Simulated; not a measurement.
# H8Br7, r2SCAN: a self-consistent calculation at fixed positions

Program: an electronic-structure code (development build), plane waves with its own PAW datasets. The cell is a crystal's, with a point defect. It was generated, and needn't be a real material.

## Input

Lengths are in Å, energies in eV and positions fractional. Keys for the starting density, mixing and convergence are left out.

```yaml
crystal:
  lattice:
    - [-3.843212, 5.396589, 4.01772]
    - [4.550718, -5.332418, 3.971711]
    - [3.729264, 5.247618, -3.921991]
  atoms:
    - { symbol: H, position: [0.240774, 0.503922, 0.936618] }
    - { symbol: H, position: [0.415359, 0.998056, 0.23251] }
    - { symbol: H, position: [0.759289, 0.490505, 0.07359] }
    - { symbol: H, position: [0.569984, 0.001728, 0.761879] }
    - { symbol: H, position: [0.442809, 0.51498, 0.285259] }
    - { symbol: H, position: [0.763887, 0.983618, 0.425182] }
    - { symbol: H, position: [0.567844, 0.490475, 0.729813] }
    - { symbol: H, position: [0.242897, 0.012787, 0.586373] }
    - { symbol: Br, position: [0.23544, 0.999238, 0.23274] }
    - { symbol: Br, position: [0.769644, 0.506041, 0.256377] }
    - { symbol: Br, position: [0.760377, 0.996523, 0.775293] }
    - { symbol: Br, position: [0.252907, 0.530388, 0.289365] }
    - { symbol: Br, position: [0.755466, 0.961983, 0.221681] }
    - { symbol: Br, position: [0.745142, 0.482086, 0.727222] }
    - { symbol: Br, position: [0.243297, 0.030194, 0.771155] }
kpoints:
  mp_grid: { grid: [3, 3, 3], shift: [0.0, 0.0, 0.5] }
magnetization:
  spin_polarized: false
scf:
  occupations: { method: gaussian, width: 0.0103 }
  lower_state_search: "off"
hamiltonian:
  pseudopotentials: { kind: paw }
  xc: r2scan
total_charge: 1
basis:
  ecutwfc: 500
```

## Result

- Free energy: -19676.8761 eV per cell, -1311.7917 eV per atom (its zero depends on the PAW datasets)
- Energy extrapolated to zero smearing: -19676.8761 eV per cell
- Valence electrons: 56
- k-points at the start of the run: 14
- Spin: not polarised

Electrons near each atom are the smooth valence density's integral over a sphere (radii in Å: H 0.66, Br 1.40). The spheres may overlap, only waves up to 11 Å⁻¹ are summed, and the values aren't ionic charges.

| Atom | Electrons |
|---|---|
| H 1 | 0.31 |
| H 2 | 0.71 |
| H 3 | 0.80 |
| H 4 | 0.62 |
| H 5 | 0.58 |
| H 6 | 0.66 |
| H 7 | 0.71 |
| H 8 | 0.78 |
| Br 9 | 6.19 |
| Br 10 | 6.27 |
| Br 11 | 6.10 |
| Br 12 | 5.94 |
| Br 13 | 6.13 |
| Br 14 | 6.18 |
| Br 15 | 6.24 |

Long-wave Fourier components of the smooth valence density, as its integral over the cell times exp(-iG·r), in electrons:

| h k l | d, Å | Re | Im |
|---|---|---|---|
| 1 -1 0 | 6.588 | 2.04 | -6.29 |
| 0 0 1 | 6.446 | 0.76 | -5.69 |
| 1 0 0 | 6.442 | -1.05 | 5.98 |
| 0 1 -1 | 6.332 | -1.24 | -5.78 |
| 0 1 0 | 6.026 | 5.72 | 1.04 |
| 1 0 -1 | 5.482 | 5.35 | 1.72 |
| 1 -1 1 | 5.321 | 4.85 | 0.74 |
| 1 -1 -1 | 4.121 | -3.93 | -0.54 |
| 1 -2 1 | 3.994 | -4.60 | -0.48 |
| 1 1 -1 | 3.992 | -4.38 | -0.38 |
| 1 0 1 | 3.983 | -3.69 | 0.00 |
| 2 -1 0 | 3.871 | -3.99 | -0.24 |
| 0 1 -2 | 3.767 | -4.05 | 0.28 |
| 1 -2 0 | 3.602 | 4.38 | 3.85 |

This state isn't known to be the ground state.
